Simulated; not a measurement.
# Sr2GaPdO6, B3LYP5: a self-consistent calculation at fixed positions

Program: an electronic-structure code (development build), plane waves with its own PAW datasets. The cell is a known structure type with other elements put in, then strained and with its atoms displaced. It was generated, and needn't be a real material.

## Input

Lengths are in Å, energies in eV and positions fractional. Keys for the starting density, mixing and convergence are left out.

```yaml
crystal:
  lattice:
    - [0.068106, 5.268695, -0.041981]
    - [5.476572, 0.068106, 0.058899]
    - [2.730638, 2.698124, -4.077369]
  atoms:
    - { symbol: Sr, position: [0.757728, 0.235507, 0.457206] }
    - { symbol: Sr, position: [0.265577, 0.792679, 0.48722] }
    - { symbol: Ga, position: [0.988616, 0.045074, 0.929669] }
    - { symbol: Pd, position: [0.452138, 0.450213, 0.050374] }
    - { symbol: O, position: [0.246311, 0.258662, 0.457108] }
    - { symbol: O, position: [0.758356, 0.768198, 0.475894] }
    - { symbol: O, position: [0.228863, 0.263317, 0.991192] }
    - { symbol: O, position: [0.215647, 0.715578, 0.053093] }
    - { symbol: O, position: [0.736438, 0.708681, 0.045319] }
    - { symbol: O, position: [0.768376, 0.231259, 0.988471] }
kpoints:
  mp_grid: { grid: [3, 2, 3], shift: [0, 0, 0] }
magnetization:
  spin_polarized: false
scf:
  occupations: { method: fermi_dirac, width: 0.011 }
hamiltonian:
  pseudopotentials: { kind: paw }
  xc: b3lyp5
basis:
  ecutwfc: 420
```

## Result

The hybrid ran on the mesh above. Its free energy and density were then corrected to a 4×4×5 mesh, by adding the change that a BLYP run showed between the two meshes.

- Free energy: -21280.2991 eV per cell, -2128.0299 eV per atom (its zero depends on the PAW datasets)
- Valence electrons: 87
- k-points at the start of the run: 10
- Spin: not polarised

Electrons near each atom are the smooth valence density's integral over a sphere (radii in Å: Sr 1.40, Ga 1.40, Pd 1.40, O 0.95). The spheres may overlap, only waves up to 11 Å⁻¹ are summed, and the values aren't ionic charges.

| Atom | Electrons |
|---|---|
| Sr 1 | 8.13 |
| Sr 2 | 8.09 |
| Ga 3 | 13.96 |
| Pd 4 | 18.75 |
| O 5 | 6.03 |
| O 6 | 5.59 |
| O 7 | 5.80 |
| O 8 | 5.67 |
| O 9 | 5.70 |
| O 10 | 6.01 |

Long-wave Fourier components of the smooth valence density, as its integral over the cell times exp(-iG·r), in electrons:

| h k l | d, Å | Re | Im |
|---|---|---|---|
| 0 1 0 | 4.593 | -3.11 | -7.80 |
| 0 1 1 | 4.504 | -6.77 | 1.23 |
| 1 0 1 | 4.459 | -2.80 | 5.37 |
| 1 0 0 | 4.396 | -0.91 | -3.12 |
| 0 0 1 | 4.085 | 20.2 | -6.78 |
| 1 1 1 | 3.845 | 21.1 | 7.20 |
| 1 -1 0 | 3.748 | 20.8 | 5.22 |
| 1 1 0 | 2.805 | 16.7 | 3.97 |
| 1 -1 1 | 2.798 | 15.8 | 3.34 |
| 1 1 2 | 2.795 | 17.1 | 3.89 |
| 0 2 1 | 2.737 | 17.7 | 0.20 |
| 1 -1 -1 | 2.727 | 18.2 | 3.40 |
| 2 0 1 | 2.634 | 16.2 | 8.66 |
| 0 1 -1 | 2.459 | -6.40 | -11.9 |

This state isn't known to be the ground state.
